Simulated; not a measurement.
# Ag2Ce2, revPBE: a self-consistent calculation at fixed positions

Program: an electronic-structure code (development build), plane waves with its own PAW datasets. The cell is strained, with displaced atoms. It was generated, and needn't be a real material.

## Input

Lengths are in Å, energies in eV and positions fractional. Keys for the starting density, mixing and convergence are left out.

```yaml
crystal:
  lattice:
    - [3.717183, 0.063052, -3.713148]
    - [0.021483, 3.722224, -0.041568]
    - [3.782951, -0.020085, 3.778916]
  atoms:
    - { symbol: Ag, position: [0.984789, 0.999368, 0.006969] }
    - { symbol: Ag, position: [0.498208, 0.996332, 0.482919] }
    - { symbol: Ce, position: [0.003201, 0.501067, 0.497946], spin: 1, spin_axis: [1.0, 0.0, 0.0] }
    - { symbol: Ce, position: [0.498064, 0.495752, 0.992726], spin: 1, spin_axis: [-0.5, 0.86602, 0.0] }
kpoints:
  mp_grid: { grid: [4, 5, 4], shift: [0.0, 0.0, 0.5] }
magnetization:
  noncollinear: true
  spin_orbit: false
scf:
  occupations: { method: fermi_dirac, width: 0.0473 }
hamiltonian:
  pseudopotentials: { kind: paw }
  xc: revpbe
basis:
  ecutwfc: 420
```

## Result

- Free energy: -28357.8931 eV per cell, -7089.4733 eV per atom (its zero depends on the PAW datasets)
- Energy extrapolated to zero smearing: -28357.8412 eV per cell
- Valence electrons: 62
- k-points at the start of the run: 40
- Spin: spinor wavefunctions
- Total spin moment of the cell: about (1.1, 2.0, 0.0) μB

Electrons near each atom are the smooth valence density's integral over a sphere (radii in Å: Ag 1.40, Ce 1.40). The spheres may overlap, only waves up to 11 Å⁻¹ are summed, and the values aren't ionic charges. The spin moments are the program's own, under a smooth weight round each atom that overlaps its neighbours', so an atom can show some of a neighbour's spin and they needn't add up to the total.

| Atom | Electrons | Spin moment (x, y, z), μB |
|---|---|---|
| Ag 1 | 18.11 | 0.01, 0.01, 0.00 |
| Ag 2 | 18.11 | 0.01, 0.01, 0.00 |
| Ce 3 | 9.32 | 0.41, 0.77, 0.00 |
| Ce 4 | 9.32 | 0.41, 0.77, 0.00 |

Long-wave Fourier components of the smooth valence density, as its integral over the cell times exp(-iG·r), in electrons:

| h k l | d, Å | Re | Im |
|---|---|---|---|
| 0 0 1 | 5.347 | 0.07 | -2.22 |
| 1 0 0 | 5.253 | -0.08 | 1.11 |
| 1 0 1 | 3.749 | 16.4 | 2.16 |
| 1 0 -1 | 3.745 | 16.3 | 1.05 |
| 0 1 0 | 3.721 | 16.5 | 0.27 |
| 1 1 0 | 3.071 | -0.06 | 1.15 |
| 0 1 -1 | 3.065 | 0.03 | 1.68 |
| 0 1 1 | 3.044 | 0.11 | -2.47 |
| 1 -1 0 | 3.003 | -0.06 | 1.30 |
| 0 0 2 | 2.674 | 30.0 | 1.87 |
| 1 1 -1 | 2.670 | 30.1 | 0.63 |
| 1 1 1 | 2.657 | 29.9 | 2.50 |
| 2 0 0 | 2.627 | 29.5 | 2.35 |
| 1 -1 1 | 2.626 | 29.6 | 1.73 |

This state isn't known to be the ground state. An open f shell has many self-consistent states, and a run often ends in a higher one.
